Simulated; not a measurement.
# BiCl, r2SCAN: a self-consistent calculation at fixed positions

Program: an electronic-structure code (development build), plane waves with its own PAW datasets. The cell is a known structure type with other elements put in, at an estimated volume. It was generated, and needn't be a real material.

## Input

Lengths are in Å, energies in eV and positions fractional. Keys for the starting density, mixing and convergence are left out.

```yaml
crystal:
  lattice:
    - [0.0, 3.09456, 3.09456]
    - [3.09456, 0.0, 3.09456]
    - [3.09456, 3.09456, 0.0]
  atoms:
    - { symbol: Bi, position: [0.0, 0.0, 0.0] }
    - { symbol: Cl, position: [0.5, 0.5, 0.5] }
kpoints:
  mp_grid: { grid: [5, 5, 5], shift: [0.0, 0.0, 0.0] }
magnetization:
  spin_polarized: false
scf:
  occupations: { method: tetrahedron }
  lower_state_search: "off"
hamiltonian:
  pseudopotentials: { kind: paw }
  xc: r2scan
basis:
  ecutwfc: 500
```

## Result

- Free energy: -13494.2574 eV per cell, -6747.1287 eV per atom (its zero depends on the PAW datasets)
- Valence electrons: 22
- k-points at the start of the run: 10
- Spin: not polarised

Electrons near each atom are the smooth valence density's integral over a sphere (radii in Å: Bi 1.40, Cl 1.28). The spheres may overlap, only waves up to 11 Å⁻¹ are summed, and the values aren't ionic charges.

| Atom | Electrons |
|---|---|
| Bi 1 | 12.61 |
| Cl 2 | 6.13 |

Long-wave Fourier components of the smooth valence density, as its integral over the cell times exp(-iG·r), in electrons:

| h k l | d, Å | Re | Im |
|---|---|---|---|
| 1 1 1 | 3.573 | 4.95 | 0.00 |
| 0 0 1 | 3.573 | 4.95 | 0.00 |
| 0 1 0 | 3.573 | 4.95 | 0.00 |
| 1 0 0 | 3.573 | 4.95 | 0.00 |
| 0 1 1 | 3.095 | 11.7 | 0.00 |
| 1 0 1 | 3.095 | 11.7 | 0.00 |
| 1 1 0 | 3.095 | 11.7 | 0.00 |
| 0 1 -1 | 2.188 | 6.99 | 0.00 |
| 1 0 -1 | 2.188 | 6.99 | 0.00 |
| 1 1 2 | 2.188 | 6.99 | 0.00 |
| 1 2 1 | 2.188 | 6.99 | 0.00 |
| 1 -1 0 | 2.188 | 6.99 | 0.00 |
| 2 1 1 | 2.188 | 6.99 | 0.00 |
| 1 2 2 | 1.866 | 2.83 | 0.00 |

This state isn't known to be the ground state.
